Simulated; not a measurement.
# Pt3Mg3Cl3, PBE: a self-consistent calculation at fixed positions

Program: an electronic-structure code (development build), plane waves with its own PAW datasets. The cell is a known structure type with other elements put in, then strained and with its atoms displaced. It was generated, and needn't be a real material.

## Input

Lengths are in Å, energies in eV and positions fractional. Keys for the starting density, mixing and convergence are left out.

```yaml
crystal:
  lattice:
    - [6.994822, 0.003657, 0.026935]
    - [-3.494244, 6.021362, -0.142838]
    - [0.014803, -0.082097, 3.967378]
  atoms:
    - { symbol: Pt, position: [0.321707, 0.6731, 0.527415] }
    - { symbol: Pt, position: [0.676654, 0.338164, 0.476581] }
    - { symbol: Mg, position: [0.243184, 0.98549, 0.515282] }
    - { symbol: Mg, position: [0.785341, 0.781518, 0.48636] }
    - { symbol: Mg, position: [0.000277, 0.237158, 0.501556] }
    - { symbol: Pt, position: [0.007786, 0.979348, 0.041434] }
    - { symbol: Cl, position: [0.580697, 0.993622, 0.998888] }
    - { symbol: Cl, position: [0.428114, 0.416926, 0.980509] }
    - { symbol: Cl, position: [0.99879, 0.567806, 0.98866] }
kpoints:
  mp_grid: { grid: [3, 3, 5], shift: [0.0, 0.0, 0.5] }
magnetization:
  spin_polarized: false
scf:
  occupations: { method: fermi_dirac }
  lower_state_search: "off"
hamiltonian:
  pseudopotentials: { kind: paw }
  xc: pbe
basis:
  ecutwfc: 420
```

## Result

- Free energy: -46579.3442 eV per cell, -5175.4827 eV per atom (its zero depends on the PAW datasets)
- Energy extrapolated to zero smearing: -46579.2825 eV per cell
- Valence electrons: 105
- k-points at the start of the run: 23
- Spin: not polarised

Electrons near each atom are the smooth valence density's integral over a sphere (radii in Å: Pt 1.40, Mg 1.40, Cl 1.28). The spheres may overlap, only waves up to 11 Å⁻¹ are summed, and the values aren't ionic charges.

| Atom | Electrons |
|---|---|
| Pt 1 | 16.84 |
| Pt 2 | 16.80 |
| Mg 3 | 9.21 |
| Mg 4 | 9.23 |
| Mg 5 | 9.06 |
| Pt 6 | 17.21 |
| Cl 7 | 6.13 |
| Cl 8 | 6.11 |
| Cl 9 | 6.13 |

Long-wave Fourier components of the smooth valence density, as its integral over the cell times exp(-iG·r), in electrons:

| h k l | d, Å | Re | Im |
|---|---|---|---|
| 1 0 0 | 6.051 | 8.56 | -0.75 |
| 1 -1 0 | 6.045 | 2.54 | -3.59 |
| 0 1 0 | 6.019 | 6.79 | 3.00 |
| 0 0 1 | 3.965 | -23.0 | -2.15 |
| 2 -1 0 | 3.497 | 25.9 | 6.28 |
| 1 1 0 | 3.483 | 26.6 | -4.64 |
| 1 -2 0 | 3.479 | 24.9 | -7.79 |
| 0 1 -1 | 3.377 | 13.0 | 3.66 |
| 1 -1 1 | 3.358 | 11.2 | -5.02 |
| 1 0 -1 | 3.339 | 4.67 | 3.40 |
| 1 0 1 | 3.294 | 14.0 | -3.56 |
| 1 -1 -1 | 3.274 | 16.6 | 2.71 |
| 0 1 1 | 3.249 | 8.30 | -2.76 |
| 2 0 0 | 3.026 | -1.34 | 1.10 |

This state isn't known to be the ground state.
